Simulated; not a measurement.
# Si4Dy2Al4, PBE: a self-consistent calculation at fixed positions

Program: an electronic-structure code (development build), plane waves with its own PAW datasets. The cell matches entry 1521450 of the Crystallography Open Database, at 0.967 times its volume per atom.

## Input

Lengths are in Å, energies in eV and positions fractional. Keys for the starting density, mixing and convergence are left out.

```yaml
crystal:
  lattice:
    - [2.06895063, 3.58353126, 0.0]
    - [-2.06895063, 3.58353126, 6.49507131]
    - [4.13790127, 0.0, 6.49507131]
  atoms:
    - { symbol: Si, position: [0.37075, 0.29595, 0.96255] }
    - { symbol: Si, position: [0.87075, 0.79595, 0.46255] }
    - { symbol: Si, position: [0.12925, 0.20405, 0.53745] }
    - { symbol: Si, position: [0.62925, 0.70405, 0.03745] }
    - { symbol: Dy, position: [0.0, 0.0, 0.0] }
    - { symbol: Dy, position: [0.5, 0.5, 0.5] }
    - { symbol: Al, position: [0.17705, 0.48965, 0.15625] }
    - { symbol: Al, position: [0.67705, 0.98965, 0.65625] }
    - { symbol: Al, position: [0.32295, 0.01035, 0.34375] }
    - { symbol: Al, position: [0.82295, 0.51035, 0.84375] }
kpoints:
  mp_grid: { grid: [5, 3, 3], shift: [0.5, 0.0, 0.0] }
magnetization:
  spin_polarized: true
scf:
  occupations: { method: fermi_dirac }
hamiltonian:
  pseudopotentials: { kind: paw }
  xc: pbe
basis:
  ecutwfc: 420
```

## Result

- Free energy: -25907.8140 eV per cell, -2590.7814 eV per atom (its zero depends on the PAW datasets)
- Energy extrapolated to zero smearing: -25907.6481 eV per cell
- Valence electrons: 68
- k-points at the start of the run: 23 (the crystal's symmetry wasn't imposed)
- Spin: collinear
- Total spin moment of the cell: about 9.3 μB

Electrons near each atom are the smooth valence density's integral over a sphere (radii in Å: Si 1.40, Dy 1.40, Al 1.40). The spheres may overlap, only waves up to 11 Å⁻¹ are summed, and the values aren't ionic charges. The spin moments are the program's own, from other spheres that don't overlap.

| Atom | Electrons | Spin moment, μB |
|---|---|---|
| Si 1 | 3.60 | -0.01 |
| Si 2 | 3.60 | -0.01 |
| Si 3 | 3.60 | -0.01 |
| Si 4 | 3.60 | -0.01 |
| Dy 5 | 17.90 | 4.64 |
| Dy 6 | 17.90 | 4.64 |
| Al 7 | 2.26 | 0.00 |
| Al 8 | 2.26 | 0.00 |
| Al 9 | 2.26 | 0.00 |
| Al 10 | 2.26 | 0.00 |

Long-wave Fourier components of the smooth valence density, as its integral over the cell times exp(-iG·r), in electrons:

| h k l | d, Å | Re | Im |
|---|---|---|---|
| 0 1 1 | 6.495 | 29.6 | 0.00 |
| 1 1 0 | 3.583 | 22.9 | 0.00 |
| 0 1 -1 | 3.583 | 23.0 | 0.00 |
| 1 0 1 | 3.583 | 22.9 | 0.00 |
| 0 2 2 | 3.248 | 20.3 | 0.00 |
| 1 0 -1 | 3.138 | 24.0 | 0.00 |
| 1 2 1 | 3.138 | 29.6 | 0.00 |
| 0 0 2 | 3.138 | 29.6 | 0.00 |
| 1 1 2 | 3.138 | 24.0 | 0.00 |
| 0 2 0 | 3.138 | 24.0 | 0.00 |
| 1 -1 0 | 3.138 | 29.6 | 0.00 |
| 1 3 2 | 2.406 | 21.9 | 0.00 |
| 1 -1 -2 | 2.406 | 21.9 | 0.00 |
| 0 1 3 | 2.406 | 21.9 | 0.00 |

This state isn't known to be the ground state. An open f shell has many self-consistent states, and a run often ends in a higher one.
